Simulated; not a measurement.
# GeMn, a composed functional: a self-consistent calculation at fixed positions

Program: an electronic-structure code (development build), plane waves with its own PAW datasets. The cell is a known structure type with other elements put in, then strained and with its atoms displaced. It was generated, and needn't be a real material.

## Input

Lengths are in Å, energies in eV and positions fractional. Keys for the starting density, mixing and convergence are left out.

```yaml
crystal:
  lattice:
    - [3.114719, -0.04173, -0.014547]
    - [-0.04173, 3.180102, -0.030153]
    - [-0.014547, -0.030153, 3.099269]
  atoms:
    - { symbol: Ge, position: [0.562338, 0.587799, 0.536739] }
    - { symbol: Mn, position: [0.03186, 0.021088, 0.031009] }
kpoints:
  mp_grid: { grid: [4, 4, 4], shift: [0, 0, 0] }
magnetization:
  spin_polarized: false
scf:
  occupations: { method: fermi_dirac }
hamiltonian:
  pseudopotentials: { kind: paw }
  xc: { exchange: pbe, correlation: pbe, exx: { coeff: 0.12 } }
basis:
  ecutwfc: 420
```

## Result

The hybrid ran on the mesh above. Its free energy and density were then corrected to a 6×6×6 mesh, by adding the change that a PBE run showed between the two meshes.

- Free energy: -8191.9376 eV per cell, -4095.9688 eV per atom (its zero depends on the PAW datasets)
- Valence electrons: 29
- k-points at the start of the run: 36
- Spin: not polarised

Electrons near each atom are the smooth valence density's integral over a sphere (radii in Å: Ge 1.40, Mn 1.40). The spheres may overlap, only waves up to 11 Å⁻¹ are summed, and the values aren't ionic charges.

| Atom | Electrons |
|---|---|
| Ge 1 | 13.01 |
| Mn 2 | 14.42 |

Long-wave Fourier components of the smooth valence density, as its integral over the cell times exp(-iG·r), in electrons:

| h k l | d, Å | Re | Im |
|---|---|---|---|
| 0 1 0 | 3.179 | 2.24 | 3.84 |
| 1 0 0 | 3.114 | 1.35 | 1.67 |
| 0 0 1 | 3.099 | 0.87 | 0.20 |
| 1 -1 0 | 2.255 | 16.3 | 0.70 |
| 0 1 -1 | 2.241 | 15.9 | -1.98 |
| 1 0 -1 | 2.207 | 16.0 | -1.30 |
| 0 1 1 | 2.198 | 13.3 | -8.12 |
| 1 1 0 | 2.195 | 12.3 | -8.96 |
| 1 0 1 | 2.186 | 13.8 | -7.66 |
| 1 -1 1 | 1.829 | -0.17 | -1.28 |
| 1 -1 -1 | 1.817 | 0.48 | -1.70 |
| 1 1 -1 | 1.809 | 1.57 | 3.45 |
| 1 1 1 | 1.774 | 3.12 | 2.75 |
| 0 2 0 | 1.589 | 8.16 | -6.81 |

This state isn't known to be the ground state.
